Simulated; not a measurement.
# N3Ca3B, r2SCAN: a self-consistent calculation at fixed positions

Program: an electronic-structure code (development build), plane waves with its own PAW datasets. The cell is disordered. It was generated, and needn't be a real material.

## Input

Lengths are in Å, energies in eV and positions fractional. Keys for the starting density, mixing and convergence are left out.

```yaml
crystal:
  lattice:
    - [4.253456, -0.140761, -0.429916]
    - [0.748972, 4.984873, -0.139639]
    - [0.004334, -0.013086, 5.092603]
  atoms:
    - { symbol: "N", position: [0.88098, 0.708814, 0.768521] }
    - { symbol: "N", position: [0.161984, 0.048634, 0.168832] }
    - { symbol: Ca, position: [0.235936, 0.436552, 0.459363] }
    - { symbol: Ca, position: [0.639823, 0.388783, 0.995985] }
    - { symbol: "N", position: [0.144055, 0.227796, 0.860119] }
    - { symbol: Ca, position: [0.702397, 0.894195, 0.340379] }
    - { symbol: B, position: [0.251964, 0.867311, 0.808363] }
kpoints:
  mp_grid: { grid: [4, 4, 4], shift: [0.0, 0.5, 0.0] }
magnetization:
  spin_polarized: false
scf:
  occupations: { method: gaussian, width: 0.0158 }
  lower_state_search: "off"
hamiltonian:
  pseudopotentials: { kind: paw }
  xc: r2scan
basis:
  ecutwfc: 500
```

## Result

- Free energy: -6773.2398 eV per cell, -967.6057 eV per atom (its zero depends on the PAW datasets)
- Energy extrapolated to zero smearing: -6773.2395 eV per cell
- Valence electrons: 48
- k-points at the start of the run: 32
- Spin: not polarised

Electrons near each atom are the smooth valence density's integral over a sphere (radii in Å: N 1.02, Ca 1.40, B 1.15). The spheres may overlap, only waves up to 11 Å⁻¹ are summed, and the values aren't ionic charges.

| Atom | Electrons |
|---|---|
| N 1 | 4.62 |
| N 2 | 4.66 |
| Ca 3 | 8.57 |
| Ca 4 | 8.67 |
| N 5 | 4.70 |
| Ca 6 | 8.61 |
| B 7 | 2.45 |

Long-wave Fourier components of the smooth valence density, as the integral over the cell of the density times exp(-iG·r), in electrons:

| h k l | d, Å | Re | Im |
|---|---|---|---|
| 0 0 1 | 5.066 | 2.39 | -2.10 |
| 0 1 0 | 5.007 | -1.81 | -2.92 |
| 1 0 0 | 4.228 | 1.85 | -0.54 |
| 0 1 -1 | 3.595 | 0.68 | -0.15 |
| 0 1 1 | 3.529 | 0.16 | -11.8 |
| 1 1 0 | 3.432 | -5.77 | 2.46 |
| 1 0 -1 | 3.413 | -2.45 | -0.21 |
| 1 0 1 | 3.102 | 0.66 | 7.49 |
| 1 -1 0 | 3.061 | 10.0 | 0.68 |
| 1 1 -1 | 2.970 | 7.49 | -10.6 |
| 1 1 1 | 2.728 | 10.4 | -9.68 |
| 1 -1 -1 | 2.690 | -5.47 | -11.6 |
| 1 -1 1 | 2.554 | 5.33 | -13.3 |
| 0 0 2 | 2.533 | 1.23 | 8.62 |

This state isn't known to be the ground state.
